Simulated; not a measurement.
# Se8Ru4, PBE: a self-consistent calculation at fixed positions

Program: an electronic-structure code (development build), plane waves with its own PAW datasets. The cell is a known structure type with other elements put in, then strained and with its atoms displaced. It was generated, and needn't be a real material.

## Input

Lengths are in Å, energies in eV and positions fractional. Keys for the starting density, mixing and convergence are left out.

```yaml
crystal:
  lattice:
    - [6.488355, 0.003187, 0.035199]
    - [-3.083633, 5.621343, -0.010531]
    - [-0.173941, -2.032124, 6.217069]
  atoms:
    - { symbol: Se, position: [0.374718, 0.45175, 0.220424] }
    - { symbol: Se, position: [0.622116, 0.497447, 0.764545] }
    - { symbol: Ru, position: [0.320326, 0.295757, 0.474344] }
    - { symbol: Ru, position: [0.704862, 0.694491, 0.529508] }
    - { symbol: Se, position: [0.371632, 0.998289, 0.239228] }
    - { symbol: Se, position: [0.643334, 0.013895, 0.759342] }
    - { symbol: Se, position: [0.077787, 0.987851, 0.717462] }
    - { symbol: Se, position: [0.887762, 0.024398, 0.272104] }
    - { symbol: Se, position: [0.097986, 0.516745, 0.697254] }
    - { symbol: Se, position: [0.851793, 0.493771, 0.262209] }
    - { symbol: Ru, position: [0.304141, 0.753369, 0.498516] }
    - { symbol: Ru, position: [0.752154, 0.285389, 0.47173] }
kpoints:
  mp_grid: { grid: [3, 4, 3], shift: [0.0, 0.5, 0.0] }
magnetization:
  spin_polarized: false
scf:
  occupations: { method: fermi_dirac }
  lower_state_search: "off"
hamiltonian:
  pseudopotentials: { kind: paw }
  xc: pbe
basis:
  ecutwfc: 420
```

## Result

- Free energy: -67264.5222 eV per cell, -5605.3769 eV per atom (its zero depends on the PAW datasets)
- Energy extrapolated to zero smearing: -67264.3892 eV per cell
- Valence electrons: 192
- k-points at the start of the run: 18
- Spin: not polarised

Electrons near each atom are the smooth valence density's integral over a sphere (radii in Å: Se 1.40, Ru 1.40). The spheres may overlap, only waves up to 11 Å⁻¹ are summed, and the values aren't ionic charges.

| Atom | Electrons |
|---|---|
| Se 1 | 15.52 |
| Se 2 | 15.59 |
| Ru 3 | 15.96 |
| Ru 4 | 16.00 |
| Se 5 | 15.34 |
| Se 6 | 15.21 |
| Se 7 | 15.14 |
| Se 8 | 15.11 |
| Se 9 | 15.51 |
| Se 10 | 15.63 |
| Ru 11 | 15.53 |
| Ru 12 | 16.13 |

Long-wave Fourier components of the smooth valence density, as its integral over the cell times exp(-iG·r), in electrons:

| h k l | d, Å | Re | Im |
|---|---|---|---|
| 0 0 1 | 6.220 | -60.5 | -2.98 |
| 1 0 0 | 5.604 | -9.46 | 7.85 |
| 1 -1 0 | 5.488 | 3.60 | -5.68 |
| 0 1 0 | 5.347 | -10.5 | -5.48 |
| 0 1 -1 | 4.867 | 23.3 | -1.55 |
| 1 0 -1 | 4.577 | 9.06 | -5.04 |
| 1 -1 1 | 4.455 | -1.56 | 0.62 |
| 1 0 1 | 3.845 | -6.20 | 4.03 |
| 1 -1 -1 | 3.843 | 5.68 | -0.04 |
| 0 1 1 | 3.548 | -3.83 | -1.06 |
| 2 -1 0 | 3.243 | -1.63 | 0.99 |
| 1 1 -1 | 3.199 | 1.27 | 3.36 |
| 1 1 0 | 3.155 | 8.22 | -2.17 |
| 0 1 -2 | 3.145 | -20.5 | 0.06 |

This state isn't known to be the ground state.
